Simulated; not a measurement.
# Ho3Ir3Tl3, a composed functional: a self-consistent calculation at fixed positions

Program: an electronic-structure code (development build), plane waves with its own PAW datasets. The cell is a known structure type with other elements put in, then strained and with its atoms displaced. It was generated, and needn't be a real material.

## Input

Lengths are in Å, energies in eV and positions fractional. Keys for the starting density, mixing and convergence are left out.

```yaml
crystal:
  lattice:
    - [7.728097, -0.073364, 0.026235]
    - [-3.927584, 6.766449, -0.085938]
    - [0.012637, -0.040503, 3.796662]
  atoms:
    - { symbol: Ho, position: [0.565173, 0.978329, 0.512719] }
    - { symbol: Ho, position: [0.418383, 0.416593, 0.539667] }
    - { symbol: Ho, position: [0.016558, 0.583223, 0.511285] }
    - { symbol: Ir, position: [0.327776, 0.659766, 0.985484] }
    - { symbol: Ir, position: [0.661147, 0.306531, 0.011656] }
    - { symbol: Tl, position: [0.23325, 0.97793, 0.004572] }
    - { symbol: Tl, position: [0.762131, 0.754265, 0.009406] }
    - { symbol: Tl, position: [0.997121, 0.243254, 0.014237] }
    - { symbol: Ir, position: [0.013085, 0.007041, 0.503614] }
kpoints:
  mp_grid: { grid: [3, 3, 5], shift: [0.5, 0.5, 0.5] }
magnetization:
  spin_polarized: false
scf:
  occupations: { method: gaussian, width: 0.1951 }
  lower_state_search: standard
hamiltonian:
  pseudopotentials: { kind: paw }
  xc: { exchange: r2scan, correlation: pbe }
basis:
  ecutwfc: 500
```

## Result

- Free energy: -104191.8576 eV per cell, -11576.8731 eV per atom (its zero depends on the PAW datasets)
- Energy extrapolated to zero smearing: -104191.4407 eV per cell
- Valence electrons: 153
- k-points at the start of the run: 23
- Spin: not polarised

Electrons near each atom are the smooth valence density's integral over a sphere (radii in Å: Ho 1.40, Ir 1.40, Tl 1.40). The spheres may overlap, only waves up to 11 Å⁻¹ are summed, and the values aren't ionic charges.

| Atom | Electrons |
|---|---|
| Ho 1 | 18.92 |
| Ho 2 | 18.87 |
| Ho 3 | 18.91 |
| Ir 4 | 16.05 |
| Ir 5 | 15.91 |
| Tl 6 | 11.55 |
| Tl 7 | 11.45 |
| Tl 8 | 11.49 |
| Ir 9 | 16.20 |

Long-wave Fourier components of the smooth valence density, as its integral over the cell times exp(-iG·r), in electrons:

| h k l | d, Å | Re | Im |
|---|---|---|---|
| 1 -1 0 | 6.756 | -4.96 | 1.97 |
| 0 1 0 | 6.728 | -0.30 | 1.98 |
| 1 0 0 | 6.647 | -1.73 | -5.24 |
| 1 -2 0 | 3.911 | 9.70 | 9.61 |
| 2 -1 0 | 3.864 | 9.70 | -10.8 |
| 1 1 0 | 3.848 | 10.7 | 12.6 |
| 0 0 1 | 3.796 | -8.24 | 5.19 |
| 2 -2 0 | 3.378 | 25.9 | -1.94 |
| 0 2 0 | 3.364 | 18.4 | 1.95 |
| 0 1 -1 | 3.337 | -1.67 | 1.52 |
| 1 -1 1 | 3.333 | -5.40 | 0.83 |
| 2 0 0 | 3.323 | 23.9 | -3.95 |
| 1 0 -1 | 3.304 | -5.16 | 7.00 |
| 1 0 1 | 3.289 | 1.32 | -0.39 |

This state isn't known to be the ground state.
